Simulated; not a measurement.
# BrBi2O4Yb, a composed functional: a self-consistent calculation at fixed positions

Program: an electronic-structure code (development build), plane waves with its own PAW datasets. The cell is a slab in vacuum. It was generated, and needn't be a real material.

## Input

Lengths are in Å, energies in eV and positions fractional. Keys for the starting density, mixing and convergence are left out.

```yaml
crystal:
  lattice:
    - [3.945409, 0.0, 0.0]
    - [0.010872, -9.1641, 0.0]
    - [0.0, 0.0, 19.07479759]
  atoms:
    - { symbol: Br, position: [0.999188, 0.499015, 0.55438584] }
    - { symbol: Bi, position: [0.489722, 0.722025, 0.45044674] }
    - { symbol: Bi, position: [0.484869, 0.269505, 0.44940182] }
    - { symbol: O, position: [0.510569, 0.854936, 0.55191596] }
    - { symbol: O, position: [0.998381, 0.851841, 0.44561417] }
    - { symbol: O, position: [0.512941, 0.15076, 0.54987901] }
    - { symbol: O, position: [0.98905, 0.158579, 0.4473839] }
    - { symbol: Yb, position: [0.003106, 0.997046, 0.54841527] }
kpoints:
  mp_grid: { grid: [5, 2, 1], shift: [0.0, 0.0, 0.0] }
magnetization:
  spin_polarized: true
scf:
  occupations: { method: fermi_dirac }
hamiltonian:
  pseudopotentials: { kind: paw }
  xc: { exchange: r2scan, correlation: pbe }
efield:
  axis: 3
  dipole_correction: true
  amplitude: 0.012
basis:
  ecutwfc: 500
```

## Result

- Free energy: -43689.7496 eV per cell, -5461.2187 eV per atom (its zero depends on the PAW datasets)
- Energy extrapolated to zero smearing: -43689.7421 eV per cell
- Valence electrons: 85
- k-points at the start of the run: 6
- Spin: collinear
- Total spin moment of the cell: about 1.0 μB

Electrons near each atom are the smooth valence density's integral over a sphere (radii in Å: Br 1.40, Bi 1.40, O 0.95, Yb 1.40). The spheres may overlap, only waves up to 11 Å⁻¹ are summed, and the values aren't ionic charges. The spin moments are the program's own, from other spheres that don't overlap.

| Atom | Electrons | Spin moment, μB |
|---|---|---|
| Br 1 | 6.00 | 0.01 |
| Bi 2 | 12.52 | 0.00 |
| Bi 3 | 12.62 | 0.00 |
| O 4 | 5.60 | 0.07 |
| O 5 | 5.61 | 0.01 |
| O 6 | 5.61 | 0.07 |
| O 7 | 5.65 | 0.01 |
| Yb 8 | 21.77 | 0.83 |

Long-wave Fourier components of the smooth valence density, as its integral over the cell times exp(-iG·r), in electrons:

| h k l | d, Å | Re | Im |
|---|---|---|---|
| 0 0 1 | 19.075 | -79.7 | 0.21 |
| 0 0 2 | 9.537 | 64.8 | -0.67 |
| 0 1 0 | 9.164 | 25.9 | -0.09 |
| 0 1 1 | 8.260 | -24.8 | 5.65 |
| 0 1 -1 | 8.260 | -24.3 | -5.46 |
| 0 1 2 | 6.608 | 21.3 | -10.6 |
| 0 1 -2 | 6.608 | 20.3 | 10.4 |
| 0 0 3 | 6.358 | -43.7 | 1.44 |
| 0 1 3 | 5.224 | -15.6 | 14.5 |
| 0 1 -3 | 5.224 | -14.4 | -14.3 |
| 0 0 4 | 4.769 | 20.4 | -2.43 |
| 0 2 0 | 4.582 | -3.14 | 0.08 |
| 0 2 1 | 4.455 | 2.32 | 13.8 |
| 0 2 -1 | 4.455 | 3.30 | -13.8 |

This state isn't known to be the ground state.
